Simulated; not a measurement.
# Tm2Ni2Ga6, PBE +U: a self-consistent calculation at fixed positions

Program: an electronic-structure code (development build), plane waves with its own PAW datasets. The cell is a known structure type with other elements put in, at an estimated volume. It was generated, and needn't be a real material.

## Input

Lengths are in Å, energies in eV and positions fractional. Keys for the starting density, mixing and convergence are left out.

```yaml
crystal:
  lattice:
    - [4.03531705, 4.03531705, 0.0]
    - [-4.03531705, 4.03531705, 0.0]
    - [2.01765853, 2.01765853, -5.02784815]
  atoms:
    - { symbol: Tm, position: [0.1486, 0.0, 0.7028], spin: 2.0 }
    - { symbol: Tm, position: [0.6486, 0.5, 0.7028], spin: -2.0 }
    - { symbol: Ni, position: [0.01808, 0.5, 0.96384], spin: 2.0 }
    - { symbol: Ni, position: [0.51808, 0.0, 0.96384], spin: -2.0 }
    - { symbol: Ga, position: [0.14842, 0.75, 0.20316] }
    - { symbol: Ga, position: [0.64842, 0.25, 0.20316] }
    - { symbol: Ga, position: [0.14842, 0.25, 0.20316] }
    - { symbol: Ga, position: [0.64842, 0.75, 0.20316] }
    - { symbol: Ga, position: [0.2444, 0.5, 0.5112] }
    - { symbol: Ga, position: [0.7444, 0.0, 0.5112] }
kpoints:
  mp_grid: { grid: [4, 3, 4], shift: [0.0, 0.5, 0.0] }
magnetization:
  spin_polarized: true
scf:
  occupations: { method: cold, width: 0.0416 }
hamiltonian:
  pseudopotentials: { kind: paw }
  xc: pbe
  hubbard:
    projectors: all-electron-ortho-atomic
    sites:
      - { species: Ni, l: d, u_eff: 1.4 }
      - { species: Tm, l: f, u_eff: 3.37 }
basis:
  ecutwfc: 420
```

## Result

- Free energy: -60202.9375 eV per cell, -6020.2938 eV per atom (its zero depends on the PAW datasets)
- Energy extrapolated to zero smearing: -60202.9387 eV per cell
- Valence electrons: 160
- k-points at the start of the run: 26 (the crystal's symmetry wasn't imposed)
- Spin: collinear
- Total spin moment of the cell: about 0.0 μB

Electrons near each atom are the smooth valence density's integral over a sphere (radii in Å: Tm 1.40, Ni 1.38, Ga 1.40). The spheres may overlap, only waves up to 11 Å⁻¹ are summed, and the values aren't ionic charges. The spin moments are the program's own, from other spheres that don't overlap.

| Atom | Electrons | Spin moment, μB |
|---|---|---|
| Tm 1 | 20.83 | 1.39 |
| Tm 2 | 20.83 | -1.39 |
| Ni 3 | 18.00 | 0.00 |
| Ni 4 | 18.00 | 0.00 |
| Ga 5 | 12.24 | 0.00 |
| Ga 6 | 12.24 | 0.00 |
| Ga 7 | 12.24 | 0.00 |
| Ga 8 | 12.24 | 0.00 |
| Ga 9 | 12.35 | 0.00 |
| Ga 10 | 12.35 | 0.00 |

Long-wave Fourier components of the smooth valence density, as its integral over the cell times exp(-iG·r), in electrons:

| h k l | d, Å | Re | Im |
|---|---|---|---|
| 0 0 1 | 5.028 | 10.8 | 3.59 |
| 1 1 1 | 3.745 | -9.59 | 4.63 |
| 1 -1 1 | 3.745 | -9.60 | 4.63 |
| 1 1 0 | 3.745 | -9.60 | -4.63 |
| 1 -1 0 | 3.745 | -9.59 | -4.63 |
| 0 2 0 | 2.853 | 39.4 | 0.00 |
| 2 0 1 | 2.853 | 39.4 | 0.00 |
| 1 1 2 | 2.578 | -49.0 | 17.7 |
| 1 -1 2 | 2.578 | -49.0 | 17.7 |
| 1 1 -1 | 2.578 | -49.0 | -17.7 |
| 1 -1 -1 | 2.578 | -49.0 | -17.7 |
| 0 0 2 | 2.514 | -12.0 | -25.3 |
| 2 0 2 | 2.482 | -9.79 | 64.2 |
| 0 2 1 | 2.482 | -9.78 | 64.2 |

This state isn't known to be the ground state. An open f shell has many self-consistent states, and a run often ends in a higher one.
